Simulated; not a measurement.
# La2Si4Co4, PBE: a self-consistent calculation at fixed positions

Program: an electronic-structure code (development build), plane waves with its own PAW datasets. The cell is strained, with displaced atoms. It was generated, and needn't be a real material.

## Input

Lengths are in Å, energies in eV and positions fractional. Keys for the starting density, mixing and convergence are left out.

```yaml
crystal:
  lattice:
    - [-2.00865, 1.983232, 4.988378]
    - [4.000606, -0.004738, -0.004766]
    - [-0.009477, 7.966635, -0.017214]
  atoms:
    - { symbol: La, position: [0.999154, 0.991039, 0.981584] }
    - { symbol: La, position: [0.012718, 0.06828, 0.498725] }
    - { symbol: Si, position: [0.758606, 0.323703, 0.322854] }
    - { symbol: Si, position: [0.731636, 0.348039, 0.828796] }
    - { symbol: Si, position: [0.166985, 0.61455, 0.220975] }
    - { symbol: Si, position: [0.229483, 0.594234, 0.703368] }
    - { symbol: Co, position: [0.528159, 0.25082, 0.602933] }
    - { symbol: Co, position: [0.490217, 0.28509, 0.149711] }
    - { symbol: Co, position: [0.500743, 0.745993, 0.860205] }
    - { symbol: Co, position: [0.529207, 0.762995, 0.376114] }
kpoints:
  mp_grid: { grid: [4, 5, 3], shift: [0.5, 0.0, 0.0] }
magnetization:
  spin_polarized: false
scf:
  occupations: { method: fermi_dirac }
  lower_state_search: "off"
hamiltonian:
  pseudopotentials: { kind: paw }
  xc: pbe
basis:
  ecutwfc: 420
```

## Result

- Free energy: -35551.6264 eV per cell, -3555.1626 eV per atom (its zero depends on the PAW datasets)
- Energy extrapolated to zero smearing: -35551.4894 eV per cell
- Valence electrons: 106
- k-points at the start of the run: 30
- Spin: not polarised

Electrons near each atom are the smooth valence density's integral over a sphere (radii in Å: La 1.40, Si 1.40, Co 1.39). The spheres may overlap, only waves up to 11 Å⁻¹ are summed, and the values aren't ionic charges.

| Atom | Electrons |
|---|---|
| La 1 | 8.36 |
| La 2 | 8.46 |
| Si 3 | 4.40 |
| Si 4 | 3.72 |
| Si 5 | 3.75 |
| Si 6 | 3.72 |
| Co 7 | 16.93 |
| Co 8 | 16.67 |
| Co 9 | 16.83 |
| Co 10 | 16.87 |

Long-wave Fourier components of the smooth valence density, as its integral over the cell times exp(-iG·r), in electrons:

| h k l | d, Å | Re | Im |
|---|---|---|---|
| 0 0 1 | 7.410 | -4.88 | -1.40 |
| 1 0 1 | 5.096 | 3.68 | -2.13 |
| 1 0 0 | 4.990 | -43.8 | 4.40 |
| 1 -1 0 | 3.716 | 8.21 | 2.37 |
| 0 1 0 | 3.710 | 3.63 | -2.63 |
| 0 0 2 | 3.705 | 2.90 | 3.65 |
| 1 0 2 | 3.694 | 7.31 | 1.29 |
| 1 0 -1 | 3.575 | 3.68 | -4.95 |
| 1 -1 1 | 3.522 | 0.07 | -4.25 |
| 0 1 1 | 3.513 | -5.77 | 6.12 |
| 1 -1 -1 | 3.152 | 7.03 | 3.62 |
| 0 1 -1 | 3.151 | 1.14 | 2.49 |
| 1 -1 2 | 2.826 | -38.3 | -0.53 |
| 0 1 2 | 2.819 | -36.1 | 0.90 |

This state isn't known to be the ground state.
